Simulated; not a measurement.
# Te4K4Na4, PBE: a self-consistent calculation at fixed positions

Program: an electronic-structure code (development build), plane waves with its own PAW datasets. The cell is strained, with displaced atoms. It was generated, and needn't be a real material.

## Input

Lengths are in Å, energies in eV and positions fractional. Keys for the starting density, mixing and convergence are left out.

```yaml
crystal:
  lattice:
    - [8.09719, 0.075878, -0.061054]
    - [0.045718, 5.115637, -0.060763]
    - [-0.066385, -0.109656, 8.856996]
  atoms:
    - { symbol: Te, position: [0.273144, 0.232277, 0.901186] }
    - { symbol: Te, position: [0.246786, 0.795351, 0.421363] }
    - { symbol: Te, position: [0.814887, 0.264547, 0.598464] }
    - { symbol: Te, position: [0.703037, 0.796149, 0.077277] }
    - { symbol: K, position: [0.011724, 0.226226, 0.211756] }
    - { symbol: K, position: [0.458867, 0.759193, 0.699111] }
    - { symbol: K, position: [0.502095, 0.261667, 0.314097] }
    - { symbol: K, position: [0.999117, 0.816312, 0.828883] }
    - { symbol: Na, position: [0.147037, 0.31371, 0.568631] }
    - { symbol: Na, position: [0.354749, 0.760403, 0.08301] }
    - { symbol: Na, position: [0.64452, 0.256149, 0.92675] }
    - { symbol: Na, position: [0.856416, 0.761098, 0.415355] }
kpoints:
  mp_grid: { grid: [3, 4, 2], shift: [0.0, 0.0, 0.0] }
magnetization:
  spin_polarized: false
scf:
  occupations: { method: fermi_dirac }
  lower_state_search: "off"
hamiltonian:
  pseudopotentials: { kind: paw }
  xc: pbe
basis:
  ecutwfc: 420
```

## Result

- Free energy: -40027.2990 eV per cell, -3335.6083 eV per atom (its zero depends on the PAW datasets)
- Energy extrapolated to zero smearing: -40027.2990 eV per cell
- Valence electrons: 136
- k-points at the start of the run: 14
- Spin: not polarised

Electrons near each atom are the smooth valence density's integral over a sphere (radii in Å: Te 1.40, K 1.40, Na 1.40). The spheres may overlap, only waves up to 11 Å⁻¹ are summed, and the values aren't ionic charges.

| Atom | Electrons |
|---|---|
| Te 1 | 14.23 |
| Te 2 | 14.25 |
| Te 3 | 14.22 |
| Te 4 | 14.24 |
| K 5 | 7.85 |
| K 6 | 7.89 |
| K 7 | 7.86 |
| K 8 | 7.88 |
| Na 9 | 8.42 |
| Na 10 | 8.36 |
| Na 11 | 8.36 |
| Na 12 | 8.29 |

Long-wave Fourier components of the smooth valence density, as the integral over the cell of the density times exp(-iG·r), in electrons:

| h k l | d, Å | Re | Im |
|---|---|---|---|
| 0 0 1 | 8.854 | 0.04 | 1.64 |
| 1 0 0 | 8.095 | -0.08 | -4.31 |
| 1 0 -1 | 6.019 | -18.5 | 0.47 |
| 1 0 1 | 5.931 | -15.6 | 6.34 |
| 0 1 0 | 5.114 | 9.29 | -0.86 |
| 0 1 -1 | 4.475 | -9.51 | 4.37 |
| 0 0 2 | 4.427 | 19.6 | 3.80 |
| 0 1 1 | 4.383 | 21.5 | -1.36 |
| 1 1 0 | 4.359 | 1.91 | -6.55 |
| 1 -1 0 | 4.289 | -0.81 | 5.48 |
| 2 0 0 | 4.048 | -24.2 | 7.09 |
| 1 1 -1 | 3.956 | -17.1 | 3.93 |
| 1 0 -2 | 3.909 | -20.0 | 1.44 |
| 1 -1 1 | 3.879 | 19.4 | -1.52 |

This state isn't known to be the ground state.
